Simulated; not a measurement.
# PdPtF6, r2SCAN with spin-orbit coupling: a self-consistent calculation at fixed positions

Program: an electronic-structure code (development build), plane waves with its own PAW datasets. The cell matches entry 1538920 of the Crystallography Open Database, at 0.993 times its volume per atom.

## Input

Lengths are in Å, energies in eV and positions fractional. Keys for the starting density, mixing and convergence are left out.

```yaml
crystal:
  lattice:
    - [5.026173, 0.0, 0.0]
    - [-2.513086, 4.352797, 0.0]
    - [0.0, -2.901862, 4.760797]
  atoms:
    - { symbol: Pd, position: [0.0, 0.0, 0.0], spin: 1, spin_axis: [0.0, -0.52047, 0.85388] }
    - { symbol: Pt, position: [0.5, 0.0, 0.5] }
    - { symbol: F, position: [0.2743, 0.1651, 0.7361] }
    - { symbol: F, position: [0.571, 0.8453, 0.7361] }
    - { symbol: F, position: [0.8908, 0.4618, 0.7361] }
    - { symbol: F, position: [0.7257, 0.8349, 0.2639] }
    - { symbol: F, position: [0.429, 0.1547, 0.2639] }
    - { symbol: F, position: [0.1092, 0.5382, 0.2639] }
kpoints:
  mp_grid: { grid: [4, 5, 4], shift: [0.0, 0.0, 0.5] }
magnetization:
  noncollinear: true
  spin_orbit: true
scf:
  occupations: { method: fermi_dirac }
hamiltonian:
  pseudopotentials: { kind: paw_fr }
  xc: r2scan
basis:
  ecutwfc: 500
```

## Result

- Free energy: -24343.5352 eV per cell, -3042.9419 eV per atom (its zero depends on the PAW datasets)
- Energy extrapolated to zero smearing: -24343.5349 eV per cell
- Valence electrons: 78
- k-points at the start of the run: 40
- Spin: spinor wavefunctions
- Total spin moment of the cell: about (0.0, -1.0, 1.7) μB

Electrons near each atom are the smooth valence density's integral over a sphere (radii in Å: Pd 1.40, Pt 1.40, F 0.96). The spheres may overlap, only waves up to 11 Å⁻¹ are summed, and the values aren't ionic charges. The spin moments are the program's own, under a smooth weight round each atom that overlaps its neighbours', so an atom can show some of a neighbour's spin and they needn't add up to the total.

| Atom | Electrons | Spin moment (x, y, z), μB |
|---|---|---|
| Pd 1 | 16.83 | 0.00, -0.72, 1.18 |
| Pt 2 | 17.75 | -0.02, -0.04, 0.07 |
| F 3 | 6.75 | 0.00, -0.05, 0.09 |
| F 4 | 6.75 | -0.01, -0.06, 0.09 |
| F 5 | 6.75 | 0.00, -0.06, 0.09 |
| F 6 | 6.75 | 0.00, -0.05, 0.09 |
| F 7 | 6.75 | -0.01, -0.06, 0.09 |
| F 8 | 6.75 | 0.00, -0.06, 0.09 |

Long-wave Fourier components of the smooth valence density, as its integral over the cell times exp(-iG·r), in electrons:

| h k l | d, Å | Re | Im |
|---|---|---|---|
| 0 0 1 | 4.761 | -2.79 | 0.00 |
| 0 1 -1 | 4.164 | -2.80 | 0.00 |
| 1 0 0 | 4.164 | -2.80 | 0.00 |
| 1 -1 0 | 4.164 | -2.80 | 0.00 |
| 0 1 0 | 3.717 | 26.6 | 0.00 |
| 1 0 -1 | 3.717 | 26.6 | 0.00 |
| 1 -1 1 | 3.717 | 26.6 | 0.00 |
| 1 0 1 | 2.761 | 20.0 | 0.00 |
| 1 -1 -1 | 2.761 | 20.0 | 0.00 |
| 0 1 -2 | 2.761 | 20.0 | 0.00 |
| 1 1 -1 | 2.513 | 4.54 | 0.00 |
| 1 -2 1 | 2.513 | 4.54 | 0.00 |
| 2 -1 0 | 2.513 | 4.54 | 0.00 |
| 0 1 1 | 2.388 | 3.54 | 0.00 |

This state isn't known to be the ground state.
